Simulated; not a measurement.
# ZnF6Br, BLYP: a self-consistent calculation at fixed positions

Program: an electronic-structure code (development build), plane waves with its own PAW datasets. The cell is a known structure type with other elements put in, then strained and with its atoms displaced. It was generated, and needn't be a real material.

## Input

Lengths are in Å, energies in eV and positions fractional. Keys for the starting density, mixing and convergence are left out.

```yaml
crystal:
  lattice:
    - [5.371743, 0.031296, -0.016456]
    - [-2.658768, 4.641618, 0.019567]
    - [-2.691351, 1.548322, 4.712338]
  atoms:
    - { symbol: Zn, position: [0.497789, 0.487756, 0.502452] }
    - { symbol: F, position: [0.435871, 0.990866, 0.250941] }
    - { symbol: F, position: [0.016582, 0.195815, 0.240383] }
    - { symbol: F, position: [0.798674, 0.579645, 0.244106] }
    - { symbol: F, position: [0.577479, 0.001781, 0.760866] }
    - { symbol: F, position: [0.992336, 0.821086, 0.746303] }
    - { symbol: F, position: [0.181729, 0.411882, 0.750809] }
    - { symbol: Br, position: [0.014427, 0.001325, 0.017156] }
kpoints:
  mp_grid: { grid: [4, 4, 4], shift: [0.5, 0.5, 0.5] }
magnetization:
  spin_polarized: false
scf:
  occupations: { method: methfessel_paxton, width: 0.0598 }
  lower_state_search: "off"
hamiltonian:
  pseudopotentials: { kind: paw }
  xc: blyp
total_charge: 1
basis:
  ecutwfc: 420
```

## Result

- Free energy: -10981.9537 eV per cell, -1372.7442 eV per atom (its zero depends on the PAW datasets)
- Energy extrapolated to zero smearing: -10981.9537 eV per cell
- Valence electrons: 60
- k-points at the start of the run: 32
- Spin: not polarised

Electrons near each atom are the smooth valence density's integral over a sphere (radii in Å: Zn 1.40, F 0.96, Br 1.40). The spheres may overlap, only waves up to 11 Å⁻¹ are summed, and the values aren't ionic charges.

| Atom | Electrons |
|---|---|
| Zn 1 | 10.30 |
| F 2 | 6.53 |
| F 3 | 6.54 |
| F 4 | 6.53 |
| F 5 | 6.51 |
| F 6 | 6.51 |
| F 7 | 6.53 |
| Br 8 | 5.88 |

Long-wave Fourier components of the smooth valence density, as its integral over the cell times exp(-iG·r), in electrons:

| h k l | d, Å | Re | Im |
|---|---|---|---|
| 0 0 1 | 4.700 | -4.66 | -0.23 |
| 1 0 0 | 4.435 | 0.02 | -0.06 |
| 0 1 0 | 4.416 | 0.89 | -0.99 |
| 1 -1 -1 | 4.409 | 0.34 | 0.85 |
| 1 0 -1 | 3.902 | 7.41 | -0.32 |
| 0 1 1 | 3.895 | 8.11 | 0.58 |
| 1 -1 0 | 3.856 | 8.82 | 0.05 |
| 1 -1 -2 | 2.815 | 13.5 | 0.42 |
| 1 0 1 | 2.811 | 14.4 | 0.70 |
| 0 1 -1 | 2.804 | 14.1 | -0.02 |
| 1 1 0 | 2.702 | -4.02 | -0.26 |
| 2 -1 -1 | 2.686 | -3.94 | 0.69 |
| 1 -2 -1 | 2.675 | -2.68 | -1.32 |
| 1 0 -2 | 2.418 | -10.4 | 1.06 |

This state isn't known to be the ground state.
